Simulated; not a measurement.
# Li3Sn2Zn2, LDA: a self-consistent calculation at fixed positions

Program: an electronic-structure code (development build), plane waves with its own PAW datasets. The cell is a crystal's, with a point defect. It was generated, and needn't be a real material.

## Input

Lengths are in Å, energies in eV and positions fractional. Keys for the starting density, mixing and convergence are left out.

```yaml
crystal:
  lattice:
    - [-3.303528, 6.586099, 3.253419]
    - [3.255881, -0.088107, 3.381985]
    - [3.221905, 3.279304, -0.054132]
  atoms:
    - { symbol: Li, position: [0.099629, 0.358613, 0.315871] }
    - { symbol: Li, position: [0.639458, 0.822583, 0.258368] }
    - { symbol: Li, position: [0.880773, 0.603151, 0.697731] }
    - { symbol: Sn, position: [0.01061, 0.033471, 0.970217] }
    - { symbol: Sn, position: [0.480325, 0.482292, 0.052801] }
    - { symbol: Zn, position: [0.260818, 0.753368, 0.489352] }
    - { symbol: Zn, position: [0.748364, 0.240975, 0.45468] }
kpoints:
  mp_grid: { grid: [3, 5, 5], shift: [0.5, 0.5, 0.0] }
magnetization:
  spin_polarized: false
scf:
  occupations: { method: cold, width: 0.1522 }
  lower_state_search: "off"
hamiltonian:
  pseudopotentials: { kind: paw }
  xc: lda
basis:
  ecutwfc: 420
```

## Result

- Free energy: -18856.7915 eV per cell, -2693.8274 eV per atom (its zero depends on the PAW datasets)
- Energy extrapolated to zero smearing: -18856.7907 eV per cell
- Valence electrons: 61
- k-points at the start of the run: 38
- Spin: not polarised

Electrons near each atom are the smooth valence density's integral over a sphere (radii in Å: Li 1.40, Sn 1.40, Zn 1.40). The spheres may overlap, only waves up to 11 Å⁻¹ are summed, and the values aren't ionic charges.

| Atom | Electrons |
|---|---|
| Li 1 | 2.83 |
| Li 2 | 2.74 |
| Li 3 | 2.71 |
| Sn 4 | 12.24 |
| Sn 5 | 12.14 |
| Zn 6 | 10.96 |
| Zn 7 | 11.03 |

Long-wave Fourier components of the smooth valence density, as its integral over the cell times exp(-iG·r), in electrons:

| h k l | d, Å | Re | Im |
|---|---|---|---|
| 1 0 0 | 7.594 | 1.63 | -0.07 |
| 0 1 0 | 4.099 | -1.53 | -1.69 |
| 1 0 1 | 4.006 | 0.96 | 4.89 |
| 0 1 1 | 3.911 | -2.22 | 0.27 |
| 1 -1 0 | 3.894 | 1.00 | 4.37 |
| 0 0 1 | 3.840 | -1.38 | -6.68 |
| 2 0 0 | 3.797 | 0.71 | 0.24 |
| 1 1 1 | 3.759 | 1.81 | -2.65 |
| 1 1 0 | 3.375 | 29.4 | -1.78 |
| 2 0 1 | 3.306 | 29.1 | 1.97 |
| 1 -1 -1 | 3.250 | 28.7 | -0.57 |
| 2 -1 0 | 3.056 | 0.95 | -0.99 |
| 1 0 -1 | 3.043 | -0.86 | -6.57 |
| 2 1 1 | 3.004 | 5.51 | -1.73 |

This state isn't known to be the ground state.
